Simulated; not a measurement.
# MgSnNi2, a composed functional: a self-consistent calculation at fixed positions

Program: an electronic-structure code (development build), plane waves with its own PAW datasets. The cell is strained, with displaced atoms. It was generated, and needn't be a real material.

## Input

Lengths are in Å, energies in eV and positions fractional. Keys for the starting density, mixing and convergence are left out.

```yaml
crystal:
  lattice:
    - [-0.004853, 2.995648, 3.005168]
    - [2.998555, -0.009484, 3.009799]
    - [2.993276, 2.995, -0.004205]
  atoms:
    - { symbol: Mg, position: [0.493683, 0.52083, 0.50116] }
    - { symbol: Sn, position: [0.999812, 0.973321, 0.044051] }
    - { symbol: Ni, position: [0.281672, 0.294727, 0.233534] }
    - { symbol: Ni, position: [0.820011, 0.723592, 0.710526] }
kpoints:
  mp_grid: { grid: [5, 5, 5], shift: [0.5, 0.5, 0.0] }
magnetization:
  spin_polarized: false
scf:
  occupations: { method: fermi_dirac }
  lower_state_search: "off"
hamiltonian:
  pseudopotentials: { kind: paw }
  xc: { exchange: r2scan, correlation: pbesol }
basis:
  ecutwfc: 500
```

## Result

- Free energy: -19675.6492 eV per cell, -4918.9123 eV per atom (its zero depends on the PAW datasets)
- Energy extrapolated to zero smearing: -19675.6214 eV per cell
- Valence electrons: 60
- k-points at the start of the run: 63
- Spin: not polarised

Electrons near each atom are the smooth valence density's integral over a sphere (radii in Å: Mg 1.40, Sn 1.40, Ni 1.38). The spheres may overlap, only waves up to 11 Å⁻¹ are summed, and the values aren't ionic charges.

| Atom | Electrons |
|---|---|
| Mg 1 | 9.46 |
| Sn 2 | 12.68 |
| Ni 3 | 17.98 |
| Ni 4 | 17.99 |

Long-wave Fourier components of the smooth valence density, as its integral over the cell times exp(-iG·r), in electrons:

| h k l | d, Å | Re | Im |
|---|---|---|---|
| 0 1 0 | 3.475 | -4.98 | 2.91 |
| 1 0 0 | 3.467 | 4.93 | -1.42 |
| 0 0 1 | 3.466 | -0.87 | -2.82 |
| 1 1 1 | 3.460 | 6.57 | -1.27 |
| 1 1 0 | 3.010 | -10.2 | 10.9 |
| 1 0 1 | 3.000 | -12.1 | 1.93 |
| 0 1 1 | 2.998 | -10.8 | -5.01 |
| 0 1 -1 | 2.128 | 32.2 | -3.39 |
| 1 -1 0 | 2.124 | 31.5 | -5.30 |
| 1 2 1 | 2.124 | 31.0 | -6.23 |
| 1 0 -1 | 2.124 | 30.4 | -8.48 |
| 2 1 1 | 2.122 | 30.6 | -11.9 |
| 1 1 2 | 2.117 | 32.4 | -3.26 |
| 1 2 0 | 1.816 | 4.63 | 0.08 |

This state isn't known to be the ground state.
